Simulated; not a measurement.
# DyN, PBEsol +U: a self-consistent calculation at fixed positions

Program: an electronic-structure code (development build), plane waves with its own PAW datasets. The cell is a known structure type with other elements put in, at an estimated volume. It was generated, and needn't be a real material.

## Input

Lengths are in Å, energies in eV and positions fractional. Keys for the starting density, mixing and convergence are left out.

```yaml
crystal:
  lattice:
    - [0.0, 2.42047801, 2.42047801]
    - [2.42047801, 0.0, 2.42047801]
    - [2.42047801, 2.42047801, 0.0]
  atoms:
    - { symbol: Dy, position: [0.0, 0.0, 0.0], spin: 5.0 }
    - { symbol: "N", position: [0.5, 0.5, 0.5] }
kpoints:
  mp_grid: { grid: [6, 6, 6], shift: [0.0, 0.0, 0.0] }
magnetization:
  spin_polarized: true
scf:
  occupations: { method: gaussian, width: 0.0456 }
hamiltonian:
  pseudopotentials: { kind: paw }
  xc: pbesol
  hubbard:
    projectors: all-electron-ortho-atomic
    sites: [{ species: Dy, l: f, u_eff: 6.09 }]
basis:
  ecutwfc: 420
```

## Result

- Free energy: -10877.6951 eV per cell, -5438.8476 eV per atom (its zero depends on the PAW datasets)
- Energy extrapolated to zero smearing: -10877.6951 eV per cell
- Valence electrons: 25
- k-points at the start of the run: 112 (the crystal's symmetry wasn't imposed)
- Spin: collinear
- Total spin moment of the cell: about 5.0 μB

Electrons near each atom are the smooth valence density's integral over a sphere (radii in Å: Dy 1.40, N 1.02). The spheres may overlap, only waves up to 11 Å⁻¹ are summed, and the values aren't ionic charges. The spin moments are the program's own, from other spheres that don't overlap.

| Atom | Electrons | Spin moment, μB |
|---|---|---|
| Dy 1 | 17.94 | 4.96 |
| N 2 | 4.84 | -0.08 |

Eigenvalues of the Hubbard occupation matrices (spin up; spin down):

- Dy 1 4f: 1.00 1.00 1.00 1.00 1.00 1.00 1.00; 0.01 0.01 0.01 0.01 0.01 1.00 1.00

Long-wave Fourier components of the smooth valence density, as its integral over the cell times exp(-iG·r), in electrons:

| h k l | d, Å | Re | Im |
|---|---|---|---|
| 0 0 1 | 2.795 | 8.60 | 0.00 |
| 0 1 0 | 2.795 | 8.62 | 0.00 |
| 1 0 0 | 2.795 | 8.60 | 0.00 |
| 1 1 1 | 2.795 | 8.60 | 0.00 |
| 0 1 1 | 2.421 | 13.3 | 0.00 |
| 1 0 1 | 2.421 | 13.3 | 0.00 |
| 1 1 0 | 2.421 | 13.3 | 0.00 |
| 1 2 1 | 1.712 | 8.23 | 0.00 |
| 2 1 1 | 1.712 | 8.21 | 0.00 |
| 0 1 -1 | 1.712 | 8.23 | 0.00 |
| 1 0 -1 | 1.712 | 8.21 | 0.00 |
| 1 1 2 | 1.712 | 8.21 | 0.00 |
| 1 -1 0 | 1.712 | 8.23 | 0.00 |
| 0 1 2 | 1.460 | 4.22 | 0.00 |

This state isn't known to be the ground state. An open f shell has many self-consistent states, and a run often ends in a higher one.
